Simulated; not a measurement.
# Pb2I2F2, BLYP: a self-consistent calculation at fixed positions

Program: an electronic-structure code (development build), plane waves with its own PAW datasets. The cell is strained, with displaced atoms. It was generated, and needn't be a real material.

## Input

Lengths are in Å, energies in eV and positions fractional. Keys for the starting density, mixing and convergence are left out.

```yaml
crystal:
  lattice:
    - [4.350392, -0.001223, -0.001712]
    - [-0.001223, 4.342651, 0.000956]
    - [-0.003556, 0.001986, 9.021907]
  atoms:
    - { symbol: Pb, position: [0.186792, 0.245064, 0.122042] }
    - { symbol: Pb, position: [0.748513, 0.699335, 0.823776] }
    - { symbol: I, position: [0.201553, 0.241935, 0.667612] }
    - { symbol: I, position: [0.73964, 0.751849, 0.383388] }
    - { symbol: F, position: [0.717554, 0.307397, 0.998405] }
    - { symbol: F, position: [0.261934, 0.753555, 0.993298] }
kpoints:
  mp_grid: { grid: [4, 4, 2], shift: [0.0, 0.0, 0.5] }
magnetization:
  spin_polarized: false
scf:
  occupations: { method: fermi_dirac }
  lower_state_search: "off"
hamiltonian:
  pseudopotentials: { kind: paw }
  xc: blyp
basis:
  ecutwfc: 420
```

## Result

- Free energy: -40555.4030 eV per cell, -6759.2338 eV per atom (its zero depends on the PAW datasets)
- Energy extrapolated to zero smearing: -40555.4029 eV per cell
- Valence electrons: 76
- k-points at the start of the run: 16
- Spin: not polarised

Electrons near each atom are the smooth valence density's integral over a sphere (radii in Å: Pb 1.40, I 1.40, F 0.96). The spheres may overlap, only waves up to 11 Å⁻¹ are summed, and the values aren't ionic charges.

| Atom | Electrons |
|---|---|
| Pb 1 | 11.73 |
| Pb 2 | 11.79 |
| I 3 | 15.11 |
| I 4 | 15.08 |
| F 5 | 6.70 |
| F 6 | 6.67 |

Long-wave Fourier components of the smooth valence density, as its integral over the cell times exp(-iG·r), in electrons:

| h k l | d, Å | Re | Im |
|---|---|---|---|
| 0 0 1 | 9.022 | 8.72 | 6.04 |
| 0 0 2 | 4.511 | 1.49 | 0.62 |
| 1 0 0 | 4.350 | 5.01 | 1.27 |
| 0 1 0 | 4.343 | -4.04 | 0.02 |
| 1 0 -1 | 3.920 | -4.89 | -6.64 |
| 1 0 1 | 3.917 | 4.03 | -4.30 |
| 0 1 1 | 3.914 | 0.98 | -7.74 |
| 0 1 -1 | 3.912 | -7.98 | -3.06 |
| 1 0 -2 | 3.133 | 28.9 | 7.70 |
| 1 0 2 | 3.130 | -35.1 | -5.27 |
| 0 1 2 | 3.129 | -34.1 | -0.37 |
| 0 1 -2 | 3.128 | 32.7 | 4.59 |
| 1 -1 0 | 3.074 | 24.4 | 1.14 |
| 1 1 0 | 3.073 | -23.0 | -11.1 |

This state isn't known to be the ground state.
